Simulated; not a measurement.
# O8Ga2IBi, PBE: a self-consistent calculation at fixed positions

Program: an electronic-structure code (development build), plane waves with its own PAW datasets. The cell is a crystal's, with a point defect. It was generated, and needn't be a real material.

## Input

Lengths are in Å, energies in eV and positions fractional. Keys for the starting density, mixing and convergence are left out.

```yaml
crystal:
  lattice:
    - [4.051701, 0.02771, 0.056881]
    - [1.972026, -7.673748, -0.117035]
    - [-0.081995, -0.10796, -5.902165]
  atoms:
    - { symbol: O, position: [0.158772, 0.623718, 0.513996] }
    - { symbol: O, position: [0.81906, 0.353958, 0.021242] }
    - { symbol: O, position: [0.831184, 0.364654, 0.473056] }
    - { symbol: O, position: [0.180321, 0.595762, 0.989261] }
    - { symbol: Ga, position: [0.110851, 0.841382, 0.756007] }
    - { symbol: Ga, position: [0.923719, 0.169881, 0.249913] }
    - { symbol: I, position: [0.286357, 0.385973, 0.719529] }
    - { symbol: Bi, position: [0.625231, 0.644549, 0.267717] }
    - { symbol: O, position: [0.600206, 0.830777, 0.740122] }
    - { symbol: O, position: [0.436747, 0.179517, 0.257541] }
    - { symbol: O, position: [0.945881, 0.020588, 0.973913] }
    - { symbol: O, position: [0.003077, 0.998804, 0.491208] }
kpoints:
  mp_grid: { grid: [5, 3, 3], shift: [0.0, 0.5, 0.5] }
magnetization:
  spin_polarized: false
scf:
  occupations: { method: fermi_dirac }
  lower_state_search: "off"
hamiltonian:
  pseudopotentials: { kind: paw }
  xc: pbe
basis:
  ecutwfc: 420
```

## Result

- Free energy: -31999.9410 eV per cell, -2666.6618 eV per atom (its zero depends on the PAW datasets)
- Energy extrapolated to zero smearing: -31999.7848 eV per cell
- Valence electrons: 106
- k-points at the start of the run: 23
- Spin: not polarised

Electrons near each atom are the smooth valence density's integral over a sphere (radii in Å: O 0.95, Ga 1.40, I 1.40, Bi 1.40). The spheres may overlap, only waves up to 11 Å⁻¹ are summed, and the values aren't ionic charges.

| Atom | Electrons |
|---|---|
| O 1 | 5.54 |
| O 2 | 5.44 |
| O 3 | 5.50 |
| O 4 | 5.45 |
| Ga 5 | 12.40 |
| Ga 6 | 12.81 |
| I 7 | 14.58 |
| Bi 8 | 12.38 |
| O 9 | 5.48 |
| O 10 | 5.46 |
| O 11 | 5.47 |
| O 12 | 5.52 |

Long-wave Fourier components of the smooth valence density, as its integral over the cell times exp(-iG·r), in electrons:

| h k l | d, Å | Re | Im |
|---|---|---|---|
| 0 1 0 | 7.683 | -6.47 | -2.60 |
| 0 0 1 | 5.897 | -4.17 | 1.74 |
| 0 1 1 | 4.764 | -10.7 | -1.76 |
| 0 1 -1 | 4.597 | 14.8 | 0.26 |
| 1 0 0 | 3.929 | 17.6 | -3.56 |
| 1 1 0 | 3.904 | 18.7 | 1.10 |
| 0 2 0 | 3.842 | -6.06 | 2.23 |
| 1 0 -1 | 3.326 | -22.9 | -0.68 |
| 1 1 -1 | 3.281 | 24.6 | 3.85 |
| 0 2 1 | 3.275 | -39.2 | 4.01 |
| 1 1 1 | 3.230 | -20.1 | -2.75 |
| 1 0 1 | 3.217 | 23.7 | 5.51 |
| 1 -1 0 | 3.197 | 7.33 | 10.5 |
| 0 2 -1 | 3.166 | 40.1 | -7.61 |

This state isn't known to be the ground state.
